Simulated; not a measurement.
# YB2, a composed functional: a self-consistent calculation at fixed positions

Program: an electronic-structure code (development build), plane waves with its own PAW datasets. The cell is a known structure type with other elements put in, at an estimated volume. It was generated, and needn't be a real material.

## Input

Lengths are in Å, energies in eV and positions fractional. Keys for the starting density, mixing and convergence are left out.

```yaml
crystal:
  lattice:
    - [0.0, 3.636942, 0.0]
    - [3.636942, 0.0, 0.0]
    - [1.818471, 1.818471, -3.060309]
  atoms:
    - { symbol: "Y", position: [0.0, 0.0, 0.0] }
    - { symbol: B, position: [0.3951, 0.3951, 0.2098] }
    - { symbol: B, position: [0.6049, 0.6049, 0.7902] }
kpoints:
  mp_grid: { grid: [6, 6, 6], shift: [0.0, 0.0, 0.5] }
magnetization:
  spin_polarized: false
scf:
  occupations: { method: fermi_dirac, width: 0.1388 }
  lower_state_search: "off"
hamiltonian:
  pseudopotentials: { kind: paw }
  xc: { exchange: r2scan, correlation: pbe }
basis:
  ecutwfc: 500
```

## Result

- Free energy: -4170.2627 eV per cell, -1390.0876 eV per atom (its zero depends on the PAW datasets)
- Energy extrapolated to zero smearing: -4170.2211 eV per cell
- Valence electrons: 17
- k-points at the start of the run: 28
- Spin: not polarised

Electrons near each atom are the smooth valence density's integral over a sphere (radii in Å: Y 1.40, B 1.15). The spheres may overlap, only waves up to 11 Å⁻¹ are summed, and the values aren't ionic charges.

| Atom | Electrons |
|---|---|
| Y 1 | 9.07 |
| B 2 | 3.44 |
| B 3 | 3.44 |

Long-wave Fourier components of the smooth valence density, as its integral over the cell times exp(-iG·r), in electrons:

| h k l | d, Å | Re | Im |
|---|---|---|---|
| 0 1 0 | 3.127 | 3.01 | 0.00 |
| 0 1 1 | 3.127 | 3.01 | 0.00 |
| 1 0 0 | 3.127 | 3.01 | 0.00 |
| 1 0 1 | 3.127 | 3.01 | 0.00 |
| 0 0 1 | 3.060 | 6.28 | 0.00 |
| 1 1 1 | 2.572 | 6.60 | 0.00 |
| 1 -1 0 | 2.572 | 6.60 | 0.00 |
| 1 1 0 | 1.969 | 3.14 | 0.00 |
| 1 1 2 | 1.969 | 3.14 | 0.00 |
| 1 -1 1 | 1.969 | 3.14 | 0.00 |
| 1 -1 -1 | 1.969 | 3.14 | 0.00 |
| 0 2 1 | 1.819 | 2.98 | 0.00 |
| 2 0 1 | 1.819 | 2.98 | 0.00 |
| 0 1 2 | 1.779 | 2.09 | 0.00 |

This state isn't known to be the ground state.
